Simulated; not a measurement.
# V2B2O6, r2SCAN: a self-consistent calculation at fixed positions

Program: an electronic-structure code (development build), plane waves with its own PAW datasets. The cell is a known structure type with other elements put in, at an estimated volume. It was generated, and needn't be a real material.

## Input

Lengths are in Å, energies in eV and positions fractional. Keys for the starting density, mixing and convergence are left out.

```yaml
crystal:
  lattice:
    - [2.24282119, 3.88467497, 0.0]
    - [-2.24282119, 3.88467497, 0.0]
    - [0.0, -2.58978331, 4.64240726]
  atoms:
    - { symbol: V, position: [0.0, 0.0, 0.0] }
    - { symbol: V, position: [0.5, 0.5, 0.5] }
    - { symbol: B, position: [0.25, 0.25, 0.75] }
    - { symbol: B, position: [0.75, 0.75, 0.25] }
    - { symbol: O, position: [0.55201, 0.25, 0.75] }
    - { symbol: O, position: [0.94799, 0.55201, 0.75] }
    - { symbol: O, position: [0.25, 0.94799, 0.75] }
    - { symbol: O, position: [0.44799, 0.75, 0.25] }
    - { symbol: O, position: [0.05201, 0.44799, 0.25] }
    - { symbol: O, position: [0.75, 0.05201, 0.25] }
kpoints:
  mp_grid: { grid: [5, 5, 4], shift: [0.0, 0.0, 0.5] }
magnetization:
  spin_polarized: false
scf:
  occupations: { method: fermi_dirac }
  lower_state_search: "off"
hamiltonian:
  pseudopotentials: { kind: paw }
  xc: r2scan
basis:
  ecutwfc: 500
```

## Result

- Free energy: -9566.5791 eV per cell, -956.6579 eV per atom (its zero depends on the PAW datasets)
- Energy extrapolated to zero smearing: -9566.3955 eV per cell
- Valence electrons: 68
- k-points at the start of the run: 30
- Spin: not polarised

Electrons near each atom are the smooth valence density's integral over a sphere (radii in Å: V 1.40, B 1.15, O 0.95). The spheres may overlap, only waves up to 11 Å⁻¹ are summed, and the values aren't ionic charges.

| Atom | Electrons |
|---|---|
| V 1 | 13.22 |
| V 2 | 13.22 |
| B 3 | 5.61 |
| B 4 | 5.61 |
| O 5 | 6.02 |
| O 6 | 6.02 |
| O 7 | 6.02 |
| O 8 | 6.02 |
| O 9 | 6.02 |
| O 10 | 6.02 |

Long-wave Fourier components of the smooth valence density, as its integral over the cell times exp(-iG·r), in electrons:

| h k l | d, Å | Re | Im |
|---|---|---|---|
| 0 1 -1 | 3.393 | 11.7 | 0.00 |
| 1 0 -1 | 3.393 | 11.7 | 0.00 |
| 1 1 0 | 3.393 | 11.7 | 0.00 |
| 0 1 1 | 2.593 | 19.6 | 0.00 |
| 1 1 -2 | 2.593 | 19.6 | 0.00 |
| 1 0 1 | 2.593 | 19.6 | 0.00 |
| 0 0 2 | 2.321 | -10.2 | 0.00 |
| 1 2 -1 | 2.243 | 3.98 | 0.00 |
| 1 -1 0 | 2.243 | 3.98 | 0.00 |
| 2 1 -1 | 2.243 | 3.98 | 0.00 |
| 1 2 -2 | 2.019 | -15.6 | 0.00 |
| 1 2 0 | 2.019 | 15.6 | 0.00 |
| 1 -1 1 | 2.019 | 15.6 | 0.00 |
| 1 -1 -1 | 2.019 | -15.6 | 0.00 |

This state isn't known to be the ground state.
